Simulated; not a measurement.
# LaZn5, PBE: a self-consistent calculation at fixed positions

Program: an electronic-structure code (development build), plane waves with its own PAW datasets. The cell is strained, with displaced atoms. It was generated, and needn't be a real material.

## Input

Lengths are in Å, energies in eV and positions fractional. Keys for the starting density, mixing and convergence are left out.

```yaml
crystal:
  lattice:
    - [5.544834, 0.023912, -0.000608]
    - [-2.751708, 4.687635, 0.069813]
    - [-0.000474, 0.062522, 4.310937]
  atoms:
    - { symbol: La, position: [0.980345, 0.996159, 0.977978] }
    - { symbol: Zn, position: [0.313756, 0.652897, 0.999573] }
    - { symbol: Zn, position: [0.63919, 0.311127, 0.989637] }
    - { symbol: Zn, position: [0.530386, 0.037445, 0.566881] }
    - { symbol: Zn, position: [0.487, 0.540639, 0.448781] }
    - { symbol: Zn, position: [0.957127, 0.471549, 0.533633] }
kpoints:
  mp_grid: { grid: [4, 4, 4], shift: [0.0, 0.5, 0.5] }
magnetization:
  spin_polarized: false
scf:
  occupations: { method: fermi_dirac }
  lower_state_search: "off"
hamiltonian:
  pseudopotentials: { kind: paw }
  xc: pbe
basis:
  ecutwfc: 420
```

## Result

- Free energy: -22846.3526 eV per cell, -3807.7254 eV per atom (its zero depends on the PAW datasets)
- Energy extrapolated to zero smearing: -22846.3131 eV per cell
- Valence electrons: 71
- k-points at the start of the run: 32
- Spin: not polarised

Electrons near each atom are the smooth valence density's integral over a sphere (radii in Å: La 1.40, Zn 1.40). The spheres may overlap, only waves up to 11 Å⁻¹ are summed, and the values aren't ionic charges.

| Atom | Electrons |
|---|---|
| La 1 | 8.25 |
| Zn 2 | 11.38 |
| Zn 3 | 11.44 |
| Zn 4 | 11.50 |
| Zn 5 | 11.32 |
| Zn 6 | 11.39 |

Long-wave Fourier components of the smooth valence density, as its integral over the cell times exp(-iG·r), in electrons:

| h k l | d, Å | Re | Im |
|---|---|---|---|
| 1 0 0 | 4.794 | -14.0 | 3.15 |
| 1 -1 0 | 4.757 | -14.0 | 2.37 |
| 0 1 0 | 4.698 | -12.7 | -2.55 |
| 0 0 1 | 4.309 | -2.05 | 4.56 |
| 1 0 1 | 3.228 | 1.31 | -2.69 |
| 0 1 1 | 3.223 | 7.17 | 5.23 |
| 1 -1 -1 | 3.218 | 2.59 | 6.26 |
| 1 0 -1 | 3.182 | 5.01 | -5.19 |
| 1 -1 1 | 3.170 | 5.82 | -9.15 |
| 0 1 -1 | 3.130 | 2.22 | -4.22 |
| 2 -1 0 | 2.772 | 12.1 | -3.63 |
| 1 1 0 | 2.737 | 12.1 | 3.07 |
| 1 -2 0 | 2.717 | 12.7 | -8.38 |
| 2 0 0 | 2.397 | 16.2 | 0.89 |

This state isn't known to be the ground state.
